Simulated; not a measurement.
# S2CuSc, r2SCANh: a self-consistent calculation at fixed positions

Program: an electronic-structure code (development build), plane waves with its own PAW datasets. The cell matches entry 1527295 of the Crystallography Open Database, at 0.979 times its volume per atom.

## Input

Lengths are in Å, energies in eV and positions fractional. Keys for the starting density, mixing and convergence are left out.

```yaml
crystal:
  lattice:
    - [1.853658, 3.210628, 0.0]
    - [-1.853658, 3.210628, 0.0]
    - [0.0, 0.0, 6.055559]
  atoms:
    - { symbol: S, position: [0.3333, 0.3334, 0.776] }
    - { symbol: S, position: [0.6667, 0.6666, 0.2542] }
    - { symbol: Cu, position: [0.3333, 0.3334, 0.4126], spin: 1.0 }
    - { symbol: Sc, position: [0.0, 0.0, 0.0] }
kpoints:
  mp_grid: { grid: [3, 3, 2], shift: [0, 0, 0] }
magnetization:
  spin_polarized: true
scf:
  occupations: { method: fermi_dirac }
hamiltonian:
  pseudopotentials: { kind: paw }
  xc: r2scanh
basis:
  ecutwfc: 500
```

## Result

The hybrid ran on the mesh above. Its free energy and density were then corrected to a 6×6×3 mesh, by adding the change that an r2SCAN run showed between the two meshes.

- Free energy: -10588.1885 eV per cell, -2647.0471 eV per atom (its zero depends on the PAW datasets)
- Valence electrons: 42
- k-points at the start of the run: 8
- Spin: collinear, with every site's spin moment under 0.01 μB

Electrons near each atom are the smooth valence density's integral over a sphere (radii in Å: S 1.32, Cu 1.40, Sc 1.40). The spheres may overlap, only waves up to 11 Å⁻¹ are summed, and the values aren't ionic charges.

| Atom | Electrons |
|---|---|
| S 1 | 5.56 |
| S 2 | 5.58 |
| Cu 3 | 18.80 |
| Sc 4 | 9.55 |

Long-wave Fourier components of the smooth valence density, as its integral over the cell times exp(-iG·r), in electrons:

| h k l | d, Å | Re | Im |
|---|---|---|---|
| 0 0 1 | 6.056 | -5.16 | -9.18 |
| 0 1 0 | 3.211 | -3.92 | -13.0 |
| 1 0 0 | 3.211 | -3.92 | -13.0 |
| 1 1 0 | 3.211 | -3.92 | 13.0 |
| 0 0 2 | 3.028 | 7.73 | 14.1 |
| 0 1 1 | 2.837 | 9.51 | 13.8 |
| 0 1 -1 | 2.837 | 14.1 | 6.37 |
| 1 0 1 | 2.837 | 9.51 | 13.8 |
| 1 0 -1 | 2.837 | 14.1 | 6.38 |
| 1 1 1 | 2.837 | 14.1 | -6.38 |
| 1 1 -1 | 2.837 | 9.51 | -13.8 |
| 0 1 2 | 2.203 | 12.9 | -10.6 |
| 0 1 -2 | 2.203 | -6.91 | 0.80 |
| 1 0 2 | 2.203 | 12.9 | -10.6 |

This state isn't known to be the ground state.
